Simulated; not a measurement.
# Hg2YIO4, PBE: a self-consistent calculation at fixed positions

Program: an electronic-structure code (development build), plane waves with its own PAW datasets. The cell is a known structure type with other elements put in, then strained and with its atoms displaced. It was generated, and needn't be a real material.

## Input

Lengths are in Å, energies in eV and positions fractional. Keys for the starting density, mixing and convergence are left out.

```yaml
crystal:
  lattice:
    - [3.816602, 0.019938, -0.019203]
    - [0.019938, 3.807314, -0.026424]
    - [-0.047061, -0.064756, 9.310653]
  atoms:
    - { symbol: Hg, position: [0.491804, 0.531791, 0.735721] }
    - { symbol: Hg, position: [0.481041, 0.491865, 0.260246] }
    - { symbol: "Y", position: [0.020349, 0.019661, 0.989454] }
    - { symbol: I, position: [0.015332, 0.98539, 0.495077] }
    - { symbol: O, position: [0.44589, 0.011515, 0.852685] }
    - { symbol: O, position: [0.012958, 0.508075, 0.857091] }
    - { symbol: O, position: [0.484056, 0.020025, 0.140579] }
    - { symbol: O, position: [0.971589, 0.509487, 0.158249] }
kpoints:
  mp_grid: { grid: [5, 5, 2], shift: [0.0, 0.0, 0.5] }
magnetization:
  spin_polarized: false
scf:
  occupations: { method: fermi_dirac }
  lower_state_search: "off"
hamiltonian:
  pseudopotentials: { kind: paw }
  xc: pbe
basis:
  ecutwfc: 420
```

## Result

- Free energy: -41255.0606 eV per cell, -5156.8826 eV per atom (its zero depends on the PAW datasets)
- Energy extrapolated to zero smearing: -41254.9728 eV per cell
- Valence electrons: 92
- k-points at the start of the run: 25
- Spin: not polarised

Electrons near each atom are the smooth valence density's integral over a sphere (radii in Å: Hg 1.40, Y 1.40, I 1.40, O 0.95). The spheres may overlap, only waves up to 11 Å⁻¹ are summed, and the values aren't ionic charges.

| Atom | Electrons |
|---|---|
| Hg 1 | 18.57 |
| Hg 2 | 18.63 |
| Y 3 | 9.13 |
| I 4 | 15.01 |
| O 5 | 5.66 |
| O 6 | 5.64 |
| O 7 | 5.60 |
| O 8 | 5.59 |

Long-wave Fourier components of the smooth valence density, as its integral over the cell times exp(-iG·r), in electrons:

| h k l | d, Å | Re | Im |
|---|---|---|---|
| 0 0 1 | 9.310 | 5.17 | -0.04 |
| 0 0 2 | 4.655 | -16.8 | 1.27 |
| 1 0 0 | 3.816 | -10.2 | -6.20 |
| 0 1 0 | 3.807 | -10.2 | 2.00 |
| 1 0 -1 | 3.544 | -4.25 | -0.41 |
| 0 1 -1 | 3.541 | 0.84 | -3.05 |
| 1 0 1 | 3.519 | -2.14 | -0.73 |
| 0 1 1 | 3.507 | -6.19 | -1.61 |
| 0 0 3 | 3.103 | -16.0 | 1.09 |
| 0 1 -2 | 2.967 | 39.5 | -2.99 |
| 1 0 -2 | 2.966 | 36.3 | -1.84 |
| 1 0 2 | 2.937 | 40.5 | 3.23 |
| 0 1 2 | 2.927 | 39.8 | 0.03 |
| 1 1 0 | 2.709 | 19.7 | -1.92 |

This state isn't known to be the ground state.
